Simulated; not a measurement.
# BaYCo2O5Ca6Cl6F6, r2SCAN: a self-consistent calculation at fixed positions

Program: an electronic-structure code (development build), plane waves with its own PAW datasets. The cell is a stack of two films. It was generated, and needn't be a real material.

## Input

Lengths are in Å, energies in eV and positions fractional. Keys for the starting density, mixing and convergence are left out.

```yaml
crystal:
  lattice:
    - [3.90413, -0.040673, 0.01849]
    - [0.040673, -3.930469, 0.006705]
    - [0.136552, -0.049518, 29.170533]
  atoms:
    - { symbol: Ba, position: [0.202815, 0.896439, 0.22702] }
    - { symbol: "Y", position: [0.208298, 0.885676, 0.095532] }
    - { symbol: Co, position: [0.705184, 0.385207, 0.035318] }
    - { symbol: Co, position: [0.697466, 0.387364, 0.159649] }
    - { symbol: O, position: [0.683488, 0.387347, 0.226334] }
    - { symbol: O, position: [0.700138, 0.896299, 0.049114] }
    - { symbol: O, position: [0.194542, 0.395285, 0.047675] }
    - { symbol: O, position: [0.70865, 0.889278, 0.145936] }
    - { symbol: O, position: [0.189315, 0.39527, 0.145322] }
    - { symbol: Ca, position: [0.353252, 0.193694, 0.446208] }
    - { symbol: Ca, position: [0.355515, 0.194831, 0.682377] }
    - { symbol: Ca, position: [0.357224, 0.197921, 0.921366] }
    - { symbol: Ca, position: [0.85383, 0.688694, 0.351328] }
    - { symbol: Ca, position: [0.865998, 0.703702, 0.590513] }
    - { symbol: Ca, position: [0.846116, 0.692817, 0.827166] }
    - { symbol: Cl, position: [0.350926, 0.198116, 0.31524] }
    - { symbol: Cl, position: [0.353537, 0.193859, 0.551861] }
    - { symbol: Cl, position: [0.363842, 0.19997, 0.789705] }
    - { symbol: Cl, position: [0.862773, 0.697846, 0.483712] }
    - { symbol: Cl, position: [0.850482, 0.70437, 0.721707] }
    - { symbol: Cl, position: [0.85302, 0.685503, 0.958103] }
    - { symbol: F, position: [0.361035, 0.693354, 0.39745] }
    - { symbol: F, position: [0.368772, 0.694618, 0.637244] }
    - { symbol: F, position: [0.36613, 0.688942, 0.874193] }
    - { symbol: F, position: [0.849107, 0.198253, 0.400097] }
    - { symbol: F, position: [0.859037, 0.191676, 0.635764] }
    - { symbol: F, position: [0.839124, 0.183833, 0.873285] }
kpoints:
  mp_grid: { grid: [5, 5, 1], shift: [0.5, 0.5, 0.0] }
magnetization:
  spin_polarized: false
scf:
  occupations: { method: fermi_dirac, width: 0.0135 }
  lower_state_search: "off"
hamiltonian:
  pseudopotentials: { kind: paw }
  xc: r2scan
basis:
  ecutwfc: 500
```

## Result

- Free energy: -45269.5515 eV per cell, -1676.6501 eV per atom (its zero depends on the PAW datasets)
- Energy extrapolated to zero smearing: -45269.5489 eV per cell
- Valence electrons: 229
- k-points at the start of the run: 13
- Spin: not polarised

Electrons near each atom are the smooth valence density's integral over a sphere (radii in Å: Ba 1.40, Y 1.40, Co 1.39, O 0.95, Ca 1.40, Cl 1.28, F 0.96). The spheres may overlap, only waves up to 11 Å⁻¹ are summed, and the values aren't ionic charges.

| Atom | Electrons |
|---|---|
| Ba 1 | 7.38 |
| Y 2 | 8.82 |
| Co 3 | 16.72 |
| Co 4 | 16.99 |
| O 5 | 5.62 |
| O 6 | 5.68 |
| O 7 | 5.68 |
| O 8 | 5.68 |
| O 9 | 5.69 |
| Ca 10 | 8.35 |
| Ca 11 | 8.36 |
| Ca 12 | 8.35 |
| Ca 13 | 8.35 |
| Ca 14 | 8.37 |
| Ca 15 | 8.37 |
| Cl 16 | 6.29 |
| Cl 17 | 6.27 |
| Cl 18 | 6.27 |
| Cl 19 | 6.27 |
| Cl 20 | 6.27 |
| Cl 21 | 6.25 |
| F 22 | 6.76 |
| F 23 | 6.76 |
| F 24 | 6.76 |
| F 25 | 6.76 |
| F 26 | 6.76 |
| F 27 | 6.76 |

Long-wave Fourier components of the smooth valence density, as its integral over the cell times exp(-iG·r), in electrons:

| h k l | d, Å | Re | Im |
|---|---|---|---|
| 0 0 1 | 29.169 | 21.7 | -13.6 |
| 0 0 2 | 14.585 | 8.90 | -19.8 |
| 0 0 3 | 9.723 | -4.20 | -15.2 |
| 0 0 4 | 7.292 | -39.5 | 7.12 |
| 0 0 5 | 5.834 | 14.1 | -17.5 |
| 0 0 6 | 4.862 | 9.01 | -18.1 |
| 0 0 7 | 4.167 | 1.78 | -22.5 |
| 0 1 0 | 3.930 | -15.9 | -14.0 |
| 1 0 0 | 3.903 | -8.04 | 21.2 |
| 0 1 1 | 3.896 | -20.9 | -0.54 |
| 0 1 -1 | 3.893 | -4.39 | -18.1 |
| 1 0 1 | 3.874 | 4.17 | 19.3 |
| 1 0 -1 | 3.864 | -13.7 | 13.0 |
| 0 1 2 | 3.798 | -10.7 | 5.81 |

This state isn't known to be the ground state.
